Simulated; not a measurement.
# ISr2O, r2SCAN: a self-consistent calculation at fixed positions

Program: an electronic-structure code (development build), plane waves with its own PAW datasets. The system is an isolated atom, molecule or cluster in a periodic box.

## Input

Lengths are in Å, energies in eV and positions fractional. Keys for the starting density, mixing and convergence are left out.

```yaml
crystal:
  lattice:
    - [14.819916, 0.0, 0.0]
    - [0.0, 14.819916, 0.0]
    - [0.0, 0.0, 14.819916]
  atoms:
    - { symbol: I, position: [0.5, 0.5, 0.5] }
    - { symbol: Sr, position: [0.589583975, 0.710290561, 0.5] }
    - { symbol: Sr, position: [0.761659924, 0.552941441, 0.5] }
    - { symbol: O, position: [0.67562195, 0.631616001, 0.390932866] }
kpoints:
  mp_grid: { grid: [1, 1, 1], shift: [0.0, 0.0, 0.0] }
magnetization:
  spin_polarized: false
scf:
  occupations: { method: gaussian, width: 0.0893 }
  lower_state_search: "off"
hamiltonian:
  pseudopotentials: { kind: paw }
  xc: r2scan
basis:
  ecutwfc: 500
```

## Result

- Free energy: -15206.7385 eV per cell, -3801.6846 eV per atom (its zero depends on the PAW datasets)
- Energy extrapolated to zero smearing: -15206.7133 eV per cell
- Valence electrons: 43
- k-points at the start of the run: 1
- Spin: not polarised

Electrons near each atom are the smooth valence density's integral over a sphere (radii in Å: I 1.40, Sr 1.40, O 0.95). The spheres may overlap, only waves up to 11 Å⁻¹ are summed, and the values aren't ionic charges.

| Atom | Electrons |
|---|---|
| I 1 | 15.08 |
| Sr 2 | 8.02 |
| Sr 3 | 8.01 |
| O 4 | 5.51 |

Long-wave Fourier components of the smooth valence density, as its integral over the cell times exp(-iG·r), in electrons:

| h k l | d, Å | Re | Im |
|---|---|---|---|
| 0 0 1 | 14.820 | -40.1 | -4.01 |
| 0 1 0 | 14.820 | -32.4 | 16.7 |
| 1 0 0 | 14.820 | -26.9 | 19.8 |
| 0 1 1 | 10.479 | 33.3 | -12.3 |
| 0 1 -1 | 10.479 | 27.4 | -17.7 |
| 1 0 1 | 10.479 | 29.1 | -16.0 |
| 1 0 -1 | 10.479 | 21.9 | -19.7 |
| 1 1 0 | 10.479 | 8.12 | -22.3 |
| 1 -1 0 | 10.479 | 31.8 | -4.32 |
| 1 1 1 | 8.556 | -12.2 | 21.6 |
| 1 1 -1 | 8.556 | -4.74 | 18.9 |
| 1 -1 1 | 8.556 | -30.5 | -0.06 |
| 1 -1 -1 | 8.556 | -28.4 | 7.60 |
| 0 0 2 | 7.410 | 33.0 | 5.94 |

This state isn't known to be the ground state.
